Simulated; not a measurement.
# Si4Ta4Ir4, r2SCAN: a self-consistent calculation at fixed positions

Program: an electronic-structure code (development build), plane waves with its own PAW datasets. The cell matches entry 7222613 of the Crystallography Open Database, at 0.996 times its volume per atom.

## Input

Lengths are in Å, energies in eV and positions fractional. Keys for the starting density, mixing and convergence are left out.

```yaml
crystal:
  lattice:
    - [6.371486, 0.0, 0.0]
    - [0.0, 3.781194, 0.0]
    - [0.0, 0.0, 7.25685]
  atoms:
    - { symbol: Si, position: [0.7327, 0.25, 0.3772] }
    - { symbol: Si, position: [0.7673, 0.75, 0.8772] }
    - { symbol: Si, position: [0.2327, 0.25, 0.1228] }
    - { symbol: Si, position: [0.2673, 0.75, 0.6228] }
    - { symbol: Ta, position: [0.97618, 0.25, 0.6721] }
    - { symbol: Ta, position: [0.52382, 0.75, 0.1721] }
    - { symbol: Ta, position: [0.47618, 0.25, 0.8279] }
    - { symbol: Ta, position: [0.02382, 0.75, 0.3279] }
    - { symbol: Ir, position: [0.35459, 0.25, 0.43558] }
    - { symbol: Ir, position: [0.14541, 0.75, 0.93558] }
    - { symbol: Ir, position: [0.85459, 0.25, 0.06442] }
    - { symbol: Ir, position: [0.64541, 0.75, 0.56442] }
kpoints:
  mp_grid: { grid: [3, 5, 3], shift: [0.0, 0.5, 0.0] }
magnetization:
  spin_polarized: false
scf:
  occupations: { method: methfessel_paxton, width: 0.0191 }
  lower_state_search: "off"
hamiltonian:
  pseudopotentials: { kind: paw }
  xc: r2scan
basis:
  ecutwfc: 500
```

## Result

- Free energy: -90138.9276 eV per cell, -7511.5773 eV per atom (its zero depends on the PAW datasets)
- Energy extrapolated to zero smearing: -90138.9274 eV per cell
- Valence electrons: 136
- k-points at the start of the run: 12
- Spin: not polarised

Electrons near each atom are the smooth valence density's integral over a sphere (radii in Å: Si 1.40, Ta 1.40, Ir 1.40). The spheres may overlap, only waves up to 11 Å⁻¹ are summed, and the values aren't ionic charges.

| Atom | Electrons |
|---|---|
| Si 1 | 4.32 |
| Si 2 | 4.32 |
| Si 3 | 4.32 |
| Si 4 | 4.32 |
| Ta 5 | 11.21 |
| Ta 6 | 11.21 |
| Ta 7 | 11.21 |
| Ta 8 | 11.21 |
| Ir 9 | 16.47 |
| Ir 10 | 16.47 |
| Ir 11 | 16.47 |
| Ir 12 | 16.47 |

Long-wave Fourier components of the smooth valence density, as its integral over the cell times exp(-iG·r), in electrons:

| h k l | d, Å | Re | Im |
|---|---|---|---|
| 1 0 1 | 4.788 | 13.3 | 0.00 |
| 1 0 -1 | 4.788 | 13.3 | 0.00 |
| 0 0 2 | 3.628 | 14.9 | 0.00 |
| 0 1 1 | 3.353 | 4.61 | 0.00 |
| 0 1 -1 | 3.353 | -4.61 | 0.00 |
| 2 0 0 | 3.186 | 11.0 | 0.00 |
| 1 0 2 | 3.153 | 22.5 | 0.00 |
| 1 0 -2 | 3.153 | -22.5 | 0.00 |
| 1 1 1 | 2.967 | 23.9 | 0.00 |
| 1 1 -1 | 2.967 | 23.9 | 0.00 |
| 1 -1 1 | 2.967 | -23.9 | 0.00 |
| 1 -1 -1 | 2.967 | -23.9 | 0.00 |
| 2 0 1 | 2.917 | 7.66 | 0.00 |
| 2 0 -1 | 2.917 | -7.66 | 0.00 |

This state isn't known to be the ground state.
